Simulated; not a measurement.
# Sb2Ca6, PBE: a self-consistent calculation at fixed positions

Program: an electronic-structure code (development build), plane waves with its own PAW datasets. The cell is a known structure type with other elements put in, at an estimated volume. It was generated, and needn't be a real material.

## Input

Lengths are in Å, energies in eV and positions fractional. Keys for the starting density, mixing and convergence are left out.

```yaml
crystal:
  lattice:
    - [5.616992, 0.0, 0.0]
    - [-2.808496, 4.864462, 0.0]
    - [0.0, 0.0, 9.960589]
  atoms:
    - { symbol: Sb, position: [0.3333, 0.6667, 0.25] }
    - { symbol: Sb, position: [0.6666, 0.3333, 0.75] }
    - { symbol: Ca, position: [0.0, 0.0, 0.25] }
    - { symbol: Ca, position: [0.0, 0.0, 0.75] }
    - { symbol: Ca, position: [0.3333, 0.6667, 0.583] }
    - { symbol: Ca, position: [0.6666, 0.3333, 0.083] }
    - { symbol: Ca, position: [0.3333, 0.6667, 0.917] }
    - { symbol: Ca, position: [0.6667, 0.3334, 0.417] }
kpoints:
  mp_grid: { grid: [4, 4, 2], shift: [0.0, 0.0, 0.5] }
magnetization:
  spin_polarized: false
scf:
  occupations: { method: methfessel_paxton, width: 0.1528 }
  lower_state_search: "off"
hamiltonian:
  pseudopotentials: { kind: paw }
  xc: pbe
basis:
  ecutwfc: 420
```

## Result

- Free energy: -23873.4424 eV per cell, -2984.1803 eV per atom (its zero depends on the PAW datasets)
- Energy extrapolated to zero smearing: -23873.4422 eV per cell
- Valence electrons: 90
- k-points at the start of the run: 16
- Spin: not polarised

Electrons near each atom are the smooth valence density's integral over a sphere (radii in Å: Sb 1.40, Ca 1.40). The spheres may overlap, only waves up to 11 Å⁻¹ are summed, and the values aren't ionic charges.

| Atom | Electrons |
|---|---|
| Sb 1 | 13.11 |
| Sb 2 | 13.11 |
| Ca 3 | 8.41 |
| Ca 4 | 8.41 |
| Ca 5 | 8.41 |
| Ca 6 | 8.41 |
| Ca 7 | 8.41 |
| Ca 8 | 8.41 |

Long-wave Fourier components of the smooth valence density, as its integral over the cell times exp(-iG·r), in electrons:

| h k l | d, Å | Re | Im |
|---|---|---|---|
| 0 0 2 | 4.980 | -24.0 | 0.00 |
| 0 1 0 | 4.864 | -11.8 | 0.00 |
| 1 0 0 | 4.864 | -11.8 | -0.01 |
| 1 -1 0 | 4.864 | -11.8 | -0.01 |
| 0 1 1 | 4.371 | 7.50 | 0.00 |
| 0 1 -1 | 4.371 | -7.48 | 0.00 |
| 1 0 1 | 4.371 | -7.49 | -0.01 |
| 1 0 -1 | 4.371 | 7.48 | 0.00 |
| 1 -1 1 | 4.371 | 7.48 | 0.00 |
| 1 -1 -1 | 4.371 | -7.48 | 0.00 |
| 0 1 2 | 3.480 | -8.55 | 0.00 |
| 0 1 -2 | 3.480 | -8.55 | 0.00 |
| 1 0 2 | 3.480 | -8.55 | 0.01 |
| 1 0 -2 | 3.480 | -8.55 | 0.00 |

This state isn't known to be the ground state.
